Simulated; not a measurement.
# NSCl6Sb, r2SCAN: a self-consistent calculation at fixed positions

Program: an electronic-structure code (development build), plane waves with its own PAW datasets. The cell is a crystal's, with a point defect. It was generated, and needn't be a real material.

## Input

Lengths are in Å, energies in eV and positions fractional. Keys for the starting density, mixing and convergence are left out.

```yaml
crystal:
  lattice:
    - [-0.011236, 0.039291, 6.859584]
    - [4.439251, -3.836278, 3.40024]
    - [4.443341, 3.827946, -3.415019]
  atoms:
    - { symbol: "N", position: [0.003571, 0.505224, 0.497363] }
    - { symbol: S, position: [0.814024, 0.679329, 0.3185] }
    - { symbol: Cl, position: [0.286918, 0.710939, 0.292963] }
    - { symbol: Cl, position: [0.703116, 0.291538, 0.699571] }
    - { symbol: Sb, position: [0.994142, 0.004424, 0.00038] }
    - { symbol: Cl, position: [0.234772, 0.186886, 0.174571] }
    - { symbol: Cl, position: [0.240041, 0.825037, 0.828057] }
    - { symbol: Cl, position: [0.759877, 0.173971, 0.176941] }
    - { symbol: Cl, position: [0.770678, 0.817168, 0.827763] }
kpoints:
  mp_grid: { grid: [4, 3, 3], shift: [0.5, 0.5, 0.0] }
magnetization:
  spin_polarized: false
scf:
  occupations: { method: fermi_dirac }
  lower_state_search: "off"
hamiltonian:
  pseudopotentials: { kind: paw }
  xc: r2scan
total_charge: -1
basis:
  ecutwfc: 500
```

## Result

- Free energy: -14289.9483 eV per cell, -1587.7720 eV per atom (its zero depends on the PAW datasets)
- Energy extrapolated to zero smearing: -14289.8423 eV per cell
- Valence electrons: 69
- k-points at the start of the run: 18
- Spin: not polarised

Electrons near each atom are the smooth valence density's integral over a sphere (radii in Å: N 1.02, S 1.32, Cl 1.28, Sb 1.40). The spheres may overlap, only waves up to 11 Å⁻¹ are summed, and the values aren't ionic charges.

| Atom | Electrons |
|---|---|
| N 1 | 5.19 |
| S 2 | 6.39 |
| Cl 3 | 6.36 |
| Cl 4 | 6.34 |
| Sb 5 | 13.74 |
| Cl 6 | 6.32 |
| Cl 7 | 6.34 |
| Cl 8 | 6.36 |
| Cl 9 | 6.36 |

Long-wave Fourier components of the smooth valence density, as its integral over the cell times exp(-iG·r), in electrons:

| h k l | d, Å | Re | Im |
|---|---|---|---|
| 0 1 0 | 5.825 | 13.0 | 3.88 |
| 0 0 1 | 5.814 | 13.4 | -4.41 |
| 1 0 -1 | 5.438 | 15.3 | 0.35 |
| 1 1 0 | 5.420 | 15.0 | 0.76 |
| 1 0 0 | 5.152 | 17.1 | 4.09 |
| 1 1 -1 | 5.094 | 16.3 | -3.95 |
| 0 1 1 | 4.441 | 17.1 | 0.02 |
| 0 1 -1 | 3.852 | 22.4 | -2.60 |
| 2 1 -1 | 3.430 | 8.02 | 0.74 |
| 1 -1 -1 | 3.370 | 11.3 | 3.16 |
| 1 1 1 | 3.358 | 11.2 | 2.67 |
| 1 0 -2 | 3.350 | 11.0 | -2.57 |
| 1 2 0 | 3.345 | 12.2 | -2.72 |
| 1 -1 0 | 3.158 | 1.39 | -1.68 |

This state isn't known to be the ground state.
